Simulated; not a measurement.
# CdN2Br2Zr2SC2, a composed functional: a self-consistent calculation at fixed positions

Program: an electronic-structure code (development build), plane waves with its own PAW datasets. The cell is a stack of two films. It was generated, and needn't be a real material.

## Input

Lengths are in Å, energies in eV and positions fractional. Keys for the starting density, mixing and convergence are left out.

```yaml
crystal:
  lattice:
    - [3.894103, 0.028913, 0.013891]
    - [0.046537, 6.300388, 0.001387]
    - [0.036898, 0.002289, 10.418737]
  atoms:
    - { symbol: Cd, position: [0.738435, 0.625372, 0.075521] }
    - { symbol: "N", position: [0.741763, 0.894209, 0.541151] }
    - { symbol: "N", position: [0.817221, 0.37256, 0.230517] }
    - { symbol: Br, position: [0.260747, 0.825621, 0.229501] }
    - { symbol: Br, position: [0.279481, 0.3522, 0.525043] }
    - { symbol: Zr, position: [0.810425, 0.086512, 0.927078] }
    - { symbol: Zr, position: [0.317251, 0.517065, 0.821625] }
    - { symbol: S, position: [0.774921, 0.84359, 0.743117] }
    - { symbol: C, position: [0.798786, 0.445636, 0.902576] }
    - { symbol: C, position: [0.296832, 0.183378, 0.813168] }
kpoints:
  mp_grid: { grid: [5, 3, 2], shift: [0.5, 0.0, 0.0] }
magnetization:
  spin_polarized: false
scf:
  occupations: { method: fermi_dirac, width: 0.0299 }
  lower_state_search: "off"
hamiltonian:
  pseudopotentials: { kind: paw }
  xc:
    exchange: { pbe: { weight: 1.0, kappa: 1.022, mu: 0.1721 } }
    correlation: pbe
basis:
  ecutwfc: 420
```

## Result

- Free energy: -24187.8729 eV per cell, -2418.7873 eV per atom (its zero depends on the PAW datasets)
- Energy extrapolated to zero smearing: -24187.8412 eV per cell
- Valence electrons: 82
- k-points at the start of the run: 16
- Spin: not polarised

Electrons near each atom are the smooth valence density's integral over a sphere (radii in Å: Cd 1.40, N 1.02, Br 1.40, Zr 1.40, S 1.32, C 1.06). The spheres may overlap, only waves up to 11 Å⁻¹ are summed, and the values aren't ionic charges.

| Atom | Electrons |
|---|---|
| Cd 1 | 18.81 |
| N 2 | 4.11 |
| N 3 | 4.17 |
| Br 4 | 5.92 |
| Br 5 | 5.79 |
| Zr 6 | 10.01 |
| Zr 7 | 10.22 |
| S 8 | 5.21 |
| C 9 | 3.77 |
| C 10 | 3.50 |

Long-wave Fourier components of the smooth valence density, as its integral over the cell times exp(-iG·r), in electrons:

| h k l | d, Å | Re | Im |
|---|---|---|---|
| 0 0 1 | 10.418 | 26.4 | 8.42 |
| 0 1 0 | 6.300 | -13.7 | 8.16 |
| 0 1 1 | 5.392 | -2.24 | 10.4 |
| 0 1 -1 | 5.390 | -18.5 | 2.74 |
| 0 0 2 | 5.209 | 3.53 | -0.40 |
| 0 1 2 | 4.015 | 14.5 | 5.73 |
| 0 1 -2 | 4.014 | -15.9 | -5.55 |
| 1 0 0 | 3.894 | -0.45 | 18.4 |
| 1 0 1 | 3.656 | 8.03 | 15.4 |
| 1 0 -1 | 3.639 | -5.08 | 19.5 |
| 0 0 3 | 3.473 | -14.9 | 0.37 |
| 1 1 0 | 3.334 | -5.91 | -2.29 |
| 1 -1 0 | 3.290 | 13.4 | 2.37 |
| 1 1 1 | 3.181 | -15.7 | -11.1 |

This state isn't known to be the ground state.
